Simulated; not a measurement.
# Mn2S2, r2SCAN: a self-consistent calculation at fixed positions

Program: an electronic-structure code (development build), plane waves with its own PAW datasets. The cell matches entry 1538836 of the Crystallography Open Database, at 0.993 times its volume per atom.

## Input

Lengths are in Å, energies in eV and positions fractional. Keys for the starting density, mixing and convergence are left out.

```yaml
crystal:
  lattice:
    - [3.986593, 0.0, 0.0]
    - [-1.993296, 3.452493, 0.0]
    - [0.0, 0.0, 6.430825]
  atoms:
    - { symbol: Mn, position: [0.3333, 0.6667, 0.0] }
    - { symbol: Mn, position: [0.6666, 0.3333, 0.5] }
    - { symbol: S, position: [0.3333, 0.6667, 0.375] }
    - { symbol: S, position: [0.6666, 0.3333, 0.875] }
kpoints:
  mp_grid: { grid: [5, 5, 3], shift: [0.0, 0.0, 0.0] }
magnetization:
  spin_polarized: false
scf:
  occupations: { method: fermi_dirac }
  lower_state_search: "off"
hamiltonian:
  pseudopotentials: { kind: paw }
  xc: r2scan
basis:
  ecutwfc: 500
```

## Result

- Free energy: -9617.5746 eV per cell, -2404.3937 eV per atom (its zero depends on the PAW datasets)
- Energy extrapolated to zero smearing: -9617.4845 eV per cell
- Valence electrons: 42
- k-points at the start of the run: 18
- Spin: not polarised

Electrons near each atom are the smooth valence density's integral over a sphere (radii in Å: Mn 1.40, S 1.32). The spheres may overlap, only waves up to 11 Å⁻¹ are summed, and the values aren't ionic charges.

| Atom | Electrons |
|---|---|
| Mn 1 | 14.19 |
| Mn 2 | 14.19 |
| S 3 | 5.34 |
| S 4 | 5.34 |

Long-wave Fourier components of the smooth valence density, as its integral over the cell times exp(-iG·r), in electrons:

| h k l | d, Å | Re | Im |
|---|---|---|---|
| 0 1 0 | 3.453 | -14.4 | 0.00 |
| 1 0 0 | 3.453 | -14.4 | 0.00 |
| 1 -1 0 | 3.453 | -14.4 | 0.00 |
| 0 0 2 | 3.215 | 21.5 | 5.83 |
| 0 1 1 | 3.042 | 3.28 | 14.8 |
| 0 1 -1 | 3.042 | -3.28 | 14.8 |
| 1 0 1 | 3.042 | -3.28 | -14.8 |
| 1 0 -1 | 3.042 | 3.29 | -14.8 |
| 1 -1 1 | 3.042 | 3.28 | 14.8 |
| 1 -1 -1 | 3.042 | -3.29 | 14.8 |
| 0 1 2 | 2.353 | -8.80 | -1.39 |
| 0 1 -2 | 2.353 | -8.80 | 1.39 |
| 1 0 2 | 2.353 | -8.80 | -1.39 |
| 1 0 -2 | 2.353 | -8.80 | 1.39 |

This state isn't known to be the ground state.
